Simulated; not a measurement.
# CsAu3, a composed functional: a self-consistent calculation at fixed positions

Program: an electronic-structure code (development build), plane waves with its own PAW datasets. The cell is a known structure type with other elements put in, then strained and with its atoms displaced. It was generated, and needn't be a real material.

## Input

Lengths are in Å, energies in eV and positions fractional. Keys for the starting density, mixing and convergence are left out.

```yaml
crystal:
  lattice:
    - [4.625096, 0.009625, -0.10183]
    - [0.009625, 4.366406, 0.053413]
    - [-0.10183, 0.053413, 4.66328]
  atoms:
    - { symbol: Cs, position: [0.994636, 0.030238, 0.998653] }
    - { symbol: Au, position: [0.008782, 0.489989, 0.517849] }
    - { symbol: Au, position: [0.444179, 0.987051, 0.492089] }
    - { symbol: Au, position: [0.513094, 0.495689, 0.016757] }
kpoints:
  mp_grid: { grid: [4, 4, 4], shift: [0.0, 0.5, 0.5] }
magnetization:
  spin_polarized: false
scf:
  occupations: { method: cold, width: 0.0353 }
  lower_state_search: "off"
hamiltonian:
  pseudopotentials: { kind: paw }
  xc: { exchange: r2scan, correlation: pbe }
basis:
  ecutwfc: 500
```

## Result

- Free energy: -45168.3818 eV per cell, -11292.0954 eV per atom (its zero depends on the PAW datasets)
- Energy extrapolated to zero smearing: -45168.3817 eV per cell
- Valence electrons: 66
- k-points at the start of the run: 32
- Spin: not polarised

Electrons near each atom are the smooth valence density's integral over a sphere (radii in Å: Cs 1.40, Au 1.40). The spheres may overlap, only waves up to 11 Å⁻¹ are summed, and the values aren't ionic charges.

| Atom | Electrons |
|---|---|
| Cs 1 | 6.83 |
| Au 2 | 17.75 |
| Au 3 | 17.72 |
| Au 4 | 17.74 |

Long-wave Fourier components of the smooth valence density, as its integral over the cell times exp(-iG·r), in electrons:

| h k l | d, Å | Re | Im |
|---|---|---|---|
| 0 0 1 | 4.659 | -9.91 | -0.62 |
| 1 0 0 | 4.622 | -8.97 | -4.68 |
| 0 1 0 | 4.365 | -9.97 | -1.10 |
| 1 0 -1 | 3.356 | -9.79 | 2.90 |
| 0 1 1 | 3.224 | -8.98 | -1.88 |
| 1 0 1 | 3.211 | -9.66 | 9.42 |
| 1 1 0 | 3.182 | -7.92 | -6.47 |
| 1 -1 0 | 3.166 | -8.60 | -2.46 |
| 0 1 -1 | 3.148 | -9.12 | -0.50 |
| 1 -1 -1 | 2.678 | 33.5 | 2.67 |
| 1 1 -1 | 2.643 | 32.5 | 5.30 |
| 1 1 1 | 2.612 | 31.5 | 1.74 |
| 1 -1 1 | 2.563 | 31.0 | -0.83 |
| 0 0 2 | 2.329 | 27.7 | -2.95 |

This state isn't known to be the ground state.
